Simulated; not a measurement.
# Br8Na6Mn, PBE: a self-consistent calculation at fixed positions

Program: an electronic-structure code (development build), plane waves with its own PAW datasets. The cell is a known structure type with other elements put in, then strained and with its atoms displaced. It was generated, and needn't be a real material.

## Input

Lengths are in Å, energies in eV and positions fractional. Keys for the starting density, mixing and convergence are left out.

```yaml
crystal:
  lattice:
    - [-0.000643, 5.811478, 5.805182]
    - [5.806793, -0.001734, 5.806273]
    - [5.815822, 5.821597, -0.010762]
  atoms:
    - { symbol: Br, position: [0.260777, 0.291855, 0.256721] }
    - { symbol: Br, position: [0.717221, 0.784345, 0.73383] }
    - { symbol: Na, position: [0.504728, 0.019529, 0.965487] }
    - { symbol: Na, position: [0.470013, 0.000892, 0.531449] }
    - { symbol: Na, position: [0.98871, 0.535473, 0.471261] }
    - { symbol: Na, position: [0.974901, 0.501565, 0.002793] }
    - { symbol: Na, position: [0.506681, 0.507921, 0.006512] }
    - { symbol: Na, position: [0.96173, 0.011498, 0.525581] }
    - { symbol: Br, position: [0.759515, 0.226738, 0.248919] }
    - { symbol: Br, position: [0.208084, 0.778565, 0.222097] }
    - { symbol: Br, position: [0.222149, 0.79392, 0.739873] }
    - { symbol: Br, position: [0.782384, 0.267886, 0.742739] }
    - { symbol: Br, position: [0.211423, 0.221986, 0.774275] }
    - { symbol: Br, position: [0.77265, 0.776807, 0.238195] }
    - { symbol: Mn, position: [0.030146, 0.967112, 0.004071] }
kpoints:
  mp_grid: { grid: [3, 3, 3], shift: [0.0, 0.0, 0.0] }
magnetization:
  spin_polarized: false
scf:
  occupations: { method: fermi_dirac }
  lower_state_search: "off"
hamiltonian:
  pseudopotentials: { kind: paw }
  xc: pbe
basis:
  ecutwfc: 420
```

## Result

- Free energy: -35100.1641 eV per cell, -2340.0109 eV per atom (its zero depends on the PAW datasets)
- Energy extrapolated to zero smearing: -35100.0273 eV per cell
- Valence electrons: 125
- k-points at the start of the run: 14
- Spin: not polarised

Electrons near each atom are the smooth valence density's integral over a sphere (radii in Å: Br 1.40, Na 1.40, Mn 1.40). The spheres may overlap, only waves up to 11 Å⁻¹ are summed, and the values aren't ionic charges.

| Atom | Electrons |
|---|---|
| Br 1 | 6.15 |
| Br 2 | 6.18 |
| Na 3 | 8.23 |
| Na 4 | 8.41 |
| Na 5 | 8.41 |
| Na 6 | 8.21 |
| Na 7 | 8.30 |
| Na 8 | 8.31 |
| Br 9 | 6.11 |
| Br 10 | 6.22 |
| Br 11 | 6.13 |
| Br 12 | 6.11 |
| Br 13 | 6.15 |
| Br 14 | 6.13 |
| Mn 15 | 14.24 |

Long-wave Fourier components of the smooth valence density, as its integral over the cell times exp(-iG·r), in electrons:

| h k l | d, Å | Re | Im |
|---|---|---|---|
| 0 0 1 | 6.724 | 14.8 | 2.33 |
| 0 1 0 | 6.710 | 18.2 | 3.17 |
| 1 0 0 | 6.709 | 18.0 | 0.50 |
| 1 1 1 | 6.708 | 23.3 | -2.98 |
| 1 0 1 | 5.817 | -1.98 | -6.76 |
| 0 1 1 | 5.812 | -2.15 | 9.16 |
| 1 1 0 | 5.811 | -1.73 | 0.60 |
| 0 1 -1 | 4.115 | -3.75 | -6.03 |
| 1 1 2 | 4.114 | -2.19 | -8.35 |
| 1 0 -1 | 4.113 | -2.32 | 0.53 |
| 1 -1 0 | 4.109 | -2.88 | -7.28 |
| 2 1 1 | 4.107 | -0.89 | -5.86 |
| 1 2 1 | 4.106 | -2.79 | 2.40 |
| 1 0 2 | 3.511 | 9.46 | -0.50 |

This state isn't known to be the ground state.
